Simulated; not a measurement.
# Li2O4H6, a composed functional: a self-consistent calculation at fixed positions

Program: an electronic-structure code (development build), plane waves with its own PAW datasets. The cell is a slab in vacuum. It was generated, and needn't be a real material.

## Input

Lengths are in Å, energies in eV and positions fractional. Keys for the starting density, mixing and convergence are left out.

```yaml
crystal:
  lattice:
    - [5.645789, 0.0, 0.0]
    - [-0.738009, 5.540889, 0.0]
    - [0.0, 0.0, 14.646713]
  atoms:
    - { symbol: Li, position: [0.642459, 0.316143, 0.012735] }
    - { symbol: Li, position: [0.343043, 0.644907, 0.012301] }
    - { symbol: O, position: [0.163217, 0.143488, 0.205254] }
    - { symbol: O, position: [0.714478, 0.697317, 0.032074] }
    - { symbol: O, position: [0.712572, 0.129168, 0.117893] }
    - { symbol: O, position: [0.110738, 0.736042, 0.117361] }
    - { symbol: H, position: [0.22241, 0.233366, 0.039696] }
    - { symbol: H, position: [0.603887, 0.607428, 0.178817] }
    - { symbol: H, position: [0.860747, 0.155992, 0.135506] }
    - { symbol: H, position: [0.686785, 0.95691, 0.07972] }
    - { symbol: H, position: [0.944812, 0.686164, 0.093431] }
    - { symbol: H, position: [0.115482, 0.868621, 0.14221] }
kpoints:
  mp_grid: { grid: [3, 3, 1], shift: [0.5, 0.0, 0.0] }
magnetization:
  spin_polarized: false
scf:
  occupations: { method: fermi_dirac, width: 0.0108 }
  lower_state_search: "off"
hamiltonian:
  pseudopotentials: { kind: paw }
  xc: { exchange: r2scan, correlation: pbe }
basis:
  ecutwfc: 500
```

## Result

- Free energy: -2768.9296 eV per cell, -230.7441 eV per atom (its zero depends on the PAW datasets)
- Energy extrapolated to zero smearing: -2768.9296 eV per cell
- Valence electrons: 36
- k-points at the start of the run: 5
- Spin: not polarised

Electrons near each atom are the smooth valence density's integral over a sphere (radii in Å: Li 1.40, O 0.95, H 0.66). The spheres may overlap, only waves up to 11 Å⁻¹ are summed, and the values aren't ionic charges.

| Atom | Electrons |
|---|---|
| Li 1 | 2.80 |
| Li 2 | 2.58 |
| O 3 | 5.19 |
| O 4 | 5.47 |
| O 5 | 6.05 |
| O 6 | 6.16 |
| H 7 | 0.49 |
| H 8 | 0.32 |
| H 9 | 1.35 |
| H 10 | 0.78 |
| H 11 | 0.99 |
| H 12 | 1.53 |

Long-wave Fourier components of the smooth valence density, as its integral over the cell times exp(-iG·r), in electrons:

| h k l | d, Å | Re | Im |
|---|---|---|---|
| 0 0 1 | 14.647 | 26.2 | -19.3 |
| 0 0 2 | 7.323 | 7.37 | -22.4 |
| 1 0 0 | 5.596 | 2.98 | 3.07 |
| 0 1 0 | 5.541 | 3.51 | 2.61 |
| 1 0 1 | 5.228 | -1.55 | 0.74 |
| 1 0 -1 | 5.228 | 1.60 | 10.3 |
| 0 1 1 | 5.182 | -1.42 | -0.45 |
| 0 1 -1 | 5.182 | 1.69 | 10.2 |
| 0 0 3 | 4.882 | -3.16 | -12.3 |
| 1 0 2 | 4.447 | -3.11 | 3.90 |
| 1 0 -2 | 4.447 | -7.33 | 12.6 |
| 0 1 2 | 4.419 | -4.01 | 2.83 |
| 0 1 -2 | 4.419 | -7.52 | 12.1 |
| 1 -1 0 | 4.226 | 1.51 | -2.18 |

This state isn't known to be the ground state.
